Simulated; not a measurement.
# Yb2N2, r2SCAN +U: a self-consistent calculation at fixed positions

Program: an electronic-structure code (development build), plane waves with its own PAW datasets. The cell matches entry 9008771 of the Crystallography Open Database, at 0.990 times its volume per atom.

## Input

Lengths are in Å, energies in eV and positions fractional. Keys for the starting density, mixing and convergence are left out.

```yaml
crystal:
  lattice:
    - [0.0, 4.76836, 4.76836]
    - [2.38418, 0.0, 2.38418]
    - [2.38418, 2.38418, 0.0]
  atoms:
    - { symbol: Yb, position: [0.0, 0.0, 0.0], spin: 1.0 }
    - { symbol: Yb, position: [0.5, 0.0, 0.0], spin: -1.0 }
    - { symbol: "N", position: [0.25, 0.5, 0.5] }
    - { symbol: "N", position: [0.75, 0.5, 0.5] }
kpoints:
  mp_grid: { grid: [3, 6, 6], shift: [0.0, 0.0, 0.0] }
magnetization:
  spin_polarized: true
scf:
  occupations: { method: fermi_dirac }
hamiltonian:
  pseudopotentials: { kind: paw }
  xc: r2scan
  hubbard:
    projectors: all-electron-ortho-atomic
    sites: [{ species: Yb, l: f, u: 3.08, j: 0.99 }]
basis:
  ecutwfc: 500
```

## Result

- Free energy: -28387.2847 eV per cell, -7096.8212 eV per atom (its zero depends on the PAW datasets)
- Energy extrapolated to zero smearing: -28387.2751 eV per cell
- Valence electrons: 58
- k-points at the start of the run: 56 (the crystal's symmetry wasn't imposed)
- Spin: collinear
- Total spin moment of the cell: about 0.0 μB

Electrons near each atom are the smooth valence density's integral over a sphere (radii in Å: Yb 1.40, N 1.02). The spheres may overlap, only waves up to 11 Å⁻¹ are summed, and the values aren't ionic charges. The spin moments are the program's own, from other spheres that don't overlap.

| Atom | Electrons | Spin moment, μB |
|---|---|---|
| Yb 1 | 22.14 | 0.93 |
| Yb 2 | 22.14 | -0.93 |
| N 3 | 4.92 | 0.00 |
| N 4 | 4.92 | 0.00 |

Long-wave Fourier components of the smooth valence density, as its integral over the cell times exp(-iG·r), in electrons:

| h k l | d, Å | Re | Im |
|---|---|---|---|
| 0 0 1 | 2.753 | 24.3 | 0.00 |
| 0 1 0 | 2.753 | 24.3 | 0.00 |
| 2 0 0 | 2.753 | 24.3 | 0.00 |
| 2 1 1 | 2.753 | 24.3 | 0.00 |
| 0 1 1 | 2.384 | 33.3 | 0.00 |
| 2 0 1 | 2.384 | 33.3 | 0.00 |
| 2 1 0 | 2.384 | 33.3 | 0.00 |
| 0 1 -1 | 1.686 | 21.7 | 0.00 |
| 2 0 -1 | 1.686 | 21.7 | 0.00 |
| 2 1 2 | 1.686 | 21.7 | 0.00 |
| 2 -1 0 | 1.686 | 21.7 | 0.00 |
| 2 2 1 | 1.686 | 21.7 | 0.00 |
| 4 1 1 | 1.686 | 21.7 | 0.00 |
| 1 0 2 | 1.454 | -0.05 | 0.00 |

This state isn't known to be the ground state.
